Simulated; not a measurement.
# Co4C4O12Rh, r2SCAN: a self-consistent calculation at fixed positions

Program: an electronic-structure code (development build), plane waves with its own PAW datasets. The cell is a crystal's, with a point defect. It was generated, and needn't be a real material.

## Input

Lengths are in Å, energies in eV and positions fractional. Keys for the starting density, mixing and convergence are left out.

```yaml
crystal:
  lattice:
    - [6.838856, 3.992384, -0.046581]
    - [-2.300152, 4.027949, -0.048886]
    - [0.0115, -2.739051, 5.002043]
  atoms:
    - { symbol: Co, position: [0.008446, 0.935657, 0.970957] }
    - { symbol: Co, position: [0.489668, 0.489, 0.992269] }
    - { symbol: Co, position: [0.240716, 0.748397, 0.498511] }
    - { symbol: Co, position: [0.73866, 0.266863, 0.527739] }
    - { symbol: C, position: [0.11346, 0.374447, 0.753694] }
    - { symbol: C, position: [0.615072, 0.898056, 0.753463] }
    - { symbol: C, position: [0.369099, 0.143317, 0.244467] }
    - { symbol: C, position: [0.883156, 0.617704, 0.263901] }
    - { symbol: O, position: [0.493567, 0.734016, 0.767115] }
    - { symbol: O, position: [0.987948, 0.263323, 0.759259] }
    - { symbol: O, position: [0.260913, 0.266202, 0.758454] }
    - { symbol: O, position: [0.761399, 0.745076, 0.779836] }
    - { symbol: O, position: [0.120963, 0.62911, 0.744528] }
    - { symbol: O, position: [0.609577, 0.152384, 0.735585] }
    - { symbol: O, position: [0.010052, 0.758351, 0.237437] }
    - { symbol: O, position: [0.513736, 0.270705, 0.244503] }
    - { symbol: O, position: [0.23433, 0.216917, 0.224935] }
    - { symbol: O, position: [0.758815, 0.769223, 0.276405] }
    - { symbol: O, position: [0.379119, 0.86079, 0.247468] }
    - { symbol: O, position: [0.881349, 0.334302, 0.239352] }
    - { symbol: Rh, position: [0.600765, 0.815638, 0.419116] }
kpoints:
  mp_grid: { grid: [3, 4, 4], shift: [0.0, 0.5, 0.5] }
magnetization:
  spin_polarized: false
scf:
  occupations: { method: fermi_dirac, width: 0.0167 }
  lower_state_search: "off"
hamiltonian:
  pseudopotentials: { kind: paw }
  xc: r2scan
basis:
  ecutwfc: 500
```

## Result

- Free energy: -34744.0191 eV per cell, -1654.4771 eV per atom (its zero depends on the PAW datasets)
- Energy extrapolated to zero smearing: -34744.0066 eV per cell
- Valence electrons: 173
- k-points at the start of the run: 24
- Spin: not polarised

Electrons near each atom are the smooth valence density's integral over a sphere (radii in Å: Co 1.39, C 1.06, O 0.95, Rh 1.40). The spheres may overlap, only waves up to 11 Å⁻¹ are summed, and the values aren't ionic charges.

| Atom | Electrons |
|---|---|
| Co 1 | 16.89 |
| Co 2 | 17.17 |
| Co 3 | 16.32 |
| Co 4 | 17.11 |
| C 5 | 7.10 |
| C 6 | 6.55 |
| C 7 | 6.69 |
| C 8 | 6.48 |
| O 9 | 6.04 |
| O 10 | 6.24 |
| O 11 | 6.06 |
| O 12 | 5.95 |
| O 13 | 6.19 |
| O 14 | 6.29 |
| O 15 | 6.04 |
| O 16 | 6.02 |
| O 17 | 6.29 |
| O 18 | 6.51 |
| O 19 | 6.10 |
| O 20 | 6.00 |
| Rh 21 | 19.07 |

Long-wave Fourier components of the smooth valence density, as the integral over the cell of the density times exp(-iG·r), in electrons:

| h k l | d, Å | Re | Im |
|---|---|---|---|
| 1 0 0 | 7.631 | -11.8 | 7.14 |
| 0 0 1 | 4.969 | -9.83 | -0.86 |
| 1 0 -1 | 4.790 | 8.31 | -15.9 |
| 0 1 -1 | 4.237 | -12.1 | -2.20 |
| 0 1 0 | 4.169 | 2.11 | 15.3 |
| 1 1 -1 | 3.903 | 13.1 | 1.76 |
| 1 -1 0 | 3.838 | 1.05 | 2.89 |
| 2 0 0 | 3.816 | 6.47 | -14.5 |
| 1 0 1 | 3.733 | 10.3 | -3.67 |
| 1 -1 1 | 3.533 | 33.1 | -14.6 |
| 2 0 -1 | 3.513 | 30.9 | 14.4 |
| 1 1 0 | 3.502 | 18.1 | 1.46 |
| 2 1 -1 | 3.016 | -7.92 | 4.58 |
| 2 -1 0 | 2.981 | -8.87 | -12.7 |

This state isn't known to be the ground state. Spin polarisation was switched off, and a magnetic state may lie much lower.
